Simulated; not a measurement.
# W2O4, PBE +U: a self-consistent calculation at fixed positions

Program: an electronic-structure code (development build), plane waves with its own PAW datasets. The cell is a known structure type with other elements put in, at an estimated volume. It was generated, and needn't be a real material.

## Input

Lengths are in Å, energies in eV and positions fractional. Keys for the starting density, mixing and convergence are left out.

```yaml
crystal:
  lattice:
    - [4.78352371, 0.0, 0.0]
    - [0.0, 4.78352371, 0.0]
    - [0.0, 0.0, 3.14445733]
  atoms:
    - { symbol: W, position: [0.0, 0.0, 0.0], spin: 2.0 }
    - { symbol: W, position: [0.5, 0.5, 0.5], spin: 2.0 }
    - { symbol: O, position: [0.304, 0.304, 0.0] }
    - { symbol: O, position: [0.696, 0.696, 0.0] }
    - { symbol: O, position: [0.804, 0.196, 0.5] }
    - { symbol: O, position: [0.196, 0.804, 0.5] }
kpoints:
  mp_grid: { grid: [4, 4, 6], shift: [0.5, 0.5, 0.0] }
magnetization:
  spin_polarized: true
scf:
  occupations: { method: gaussian, width: 0.0665 }
hamiltonian:
  pseudopotentials: { kind: paw }
  xc: pbe
  hubbard:
    projectors: all-electron-ortho-atomic
    sites: [{ species: W, l: d, u_eff: 2.56 }]
basis:
  ecutwfc: 420
```

## Result

- Free energy: -23034.6250 eV per cell, -3839.1042 eV per atom (its zero depends on the PAW datasets)
- Energy extrapolated to zero smearing: -23034.6248 eV per cell
- Valence electrons: 52
- k-points at the start of the run: 12
- Spin: collinear
- Total spin moment of the cell: about 4.0 μB

Electrons near each atom are the smooth valence density's integral over a sphere (radii in Å: W 1.40, O 0.95). The spheres may overlap, only waves up to 11 Å⁻¹ are summed, and the values aren't ionic charges. The spin moments are the program's own, from other spheres that don't overlap.

| Atom | Electrons | Spin moment, μB |
|---|---|---|
| W 1 | 12.67 | 1.07 |
| W 2 | 12.67 | 1.07 |
| O 3 | 5.79 | -0.02 |
| O 4 | 5.79 | -0.02 |
| O 5 | 5.79 | -0.02 |
| O 6 | 5.79 | -0.02 |

Long-wave Fourier components of the smooth valence density, as its integral over the cell times exp(-iG·r), in electrons:

| h k l | d, Å | Re | Im |
|---|---|---|---|
| 1 1 0 | 3.382 | 18.3 | 0.00 |
| 1 -1 0 | 3.382 | 18.3 | 0.00 |
| 0 1 1 | 2.628 | 6.89 | 0.00 |
| 0 1 -1 | 2.628 | 6.89 | 0.00 |
| 1 0 1 | 2.628 | 6.89 | 0.00 |
| 1 0 -1 | 2.628 | 6.89 | 0.00 |
| 0 2 0 | 2.392 | -0.69 | 0.00 |
| 2 0 0 | 2.392 | -0.69 | 0.00 |
| 1 1 1 | 2.303 | -12.8 | 0.00 |
| 1 1 -1 | 2.303 | -12.8 | 0.00 |
| 1 -1 1 | 2.303 | 12.8 | 0.00 |
| 1 -1 -1 | 2.303 | 12.8 | 0.00 |
| 1 2 0 | 2.139 | 7.88 | 0.00 |
| 1 -2 0 | 2.139 | -7.88 | 0.00 |

This state isn't known to be the ground state.
